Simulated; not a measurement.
# Zr4Pd12, r2SCAN: a self-consistent calculation at fixed positions

Program: an electronic-structure code (development build), plane waves with its own PAW datasets. The cell matches entry 1523504 of the Crystallography Open Database, at 1.031 times its volume per atom.

## Input

Lengths are in Å, energies in eV and positions fractional. Keys for the starting density, mixing and convergence are left out.

```yaml
crystal:
  lattice:
    - [5.670036, 0.0, 0.0]
    - [-2.835018, 4.9103906, 0.0]
    - [0.0, 0.0, 9.33050293]
  atoms:
    - { symbol: Zr, position: [0.0, 0.0, 0.0] }
    - { symbol: Zr, position: [0.0, 0.0, 0.5] }
    - { symbol: Zr, position: [0.3333, 0.6667, 0.25] }
    - { symbol: Zr, position: [0.6666, 0.3333, 0.75] }
    - { symbol: Pd, position: [0.833, 0.666, 0.25] }
    - { symbol: Pd, position: [0.167, 0.833, 0.75] }
    - { symbol: Pd, position: [0.334, 0.167, 0.25] }
    - { symbol: Pd, position: [0.167, 0.334, 0.75] }
    - { symbol: Pd, position: [0.833, 0.167, 0.25] }
    - { symbol: Pd, position: [0.666, 0.833, 0.75] }
    - { symbol: Pd, position: [0.5, 0.0, 0.0] }
    - { symbol: Pd, position: [0.5, 0.5, 0.5] }
    - { symbol: Pd, position: [0.0, 0.5, 0.0] }
    - { symbol: Pd, position: [0.5, 0.0, 0.5] }
    - { symbol: Pd, position: [0.5, 0.5, 0.0] }
    - { symbol: Pd, position: [0.0, 0.5, 0.5] }
kpoints:
  mp_grid: { grid: [4, 4, 2], shift: [0.0, 0.0, 0.0] }
magnetization:
  spin_polarized: false
scf:
  occupations: { method: fermi_dirac }
  lower_state_search: "off"
hamiltonian:
  pseudopotentials: { kind: paw }
  xc: r2scan
basis:
  ecutwfc: 500
```

## Result

- Free energy: -100622.7239 eV per cell, -6288.9202 eV per atom (its zero depends on the PAW datasets)
- Energy extrapolated to zero smearing: -100622.6781 eV per cell
- Valence electrons: 264
- k-points at the start of the run: 14
- Spin: not polarised

Electrons near each atom are the smooth valence density's integral over a sphere (radii in Å: Zr 1.40, Pd 1.40). The spheres may overlap, only waves up to 11 Å⁻¹ are summed, and the values aren't ionic charges.

| Atom | Electrons |
|---|---|
| Zr 1 | 9.99 |
| Zr 2 | 9.99 |
| Zr 3 | 9.98 |
| Zr 4 | 9.98 |
| Pd 5 | 17.46 |
| Pd 6 | 17.46 |
| Pd 7 | 17.46 |
| Pd 8 | 17.46 |
| Pd 9 | 17.46 |
| Pd 10 | 17.46 |
| Pd 11 | 17.46 |
| Pd 12 | 17.46 |
| Pd 13 | 17.46 |
| Pd 14 | 17.46 |
| Pd 15 | 17.46 |
| Pd 16 | 17.46 |

Long-wave Fourier components of the smooth valence density, as its integral over the cell times exp(-iG·r), in electrons:

| h k l | d, Å | Re | Im |
|---|---|---|---|
| 1 0 0 | 4.910 | -6.48 | 0.00 |
| 1 -1 0 | 4.910 | -6.48 | 0.00 |
| 0 1 0 | 4.910 | -6.47 | 0.00 |
| 1 0 1 | 4.345 | 11.1 | 0.00 |
| 1 0 -1 | 4.345 | -11.1 | 0.00 |
| 1 -1 1 | 4.345 | -11.1 | 0.00 |
| 1 -1 -1 | 4.345 | 11.1 | 0.00 |
| 0 1 1 | 4.345 | -11.1 | 0.00 |
| 0 1 -1 | 4.345 | 11.1 | 0.00 |
| 1 0 2 | 3.382 | -18.2 | 0.00 |
| 1 0 -2 | 3.382 | -18.2 | 0.00 |
| 1 -1 2 | 3.382 | -18.2 | 0.00 |
| 1 -1 -2 | 3.382 | -18.2 | 0.00 |
| 0 1 2 | 3.382 | -18.2 | 0.00 |

This state isn't known to be the ground state.
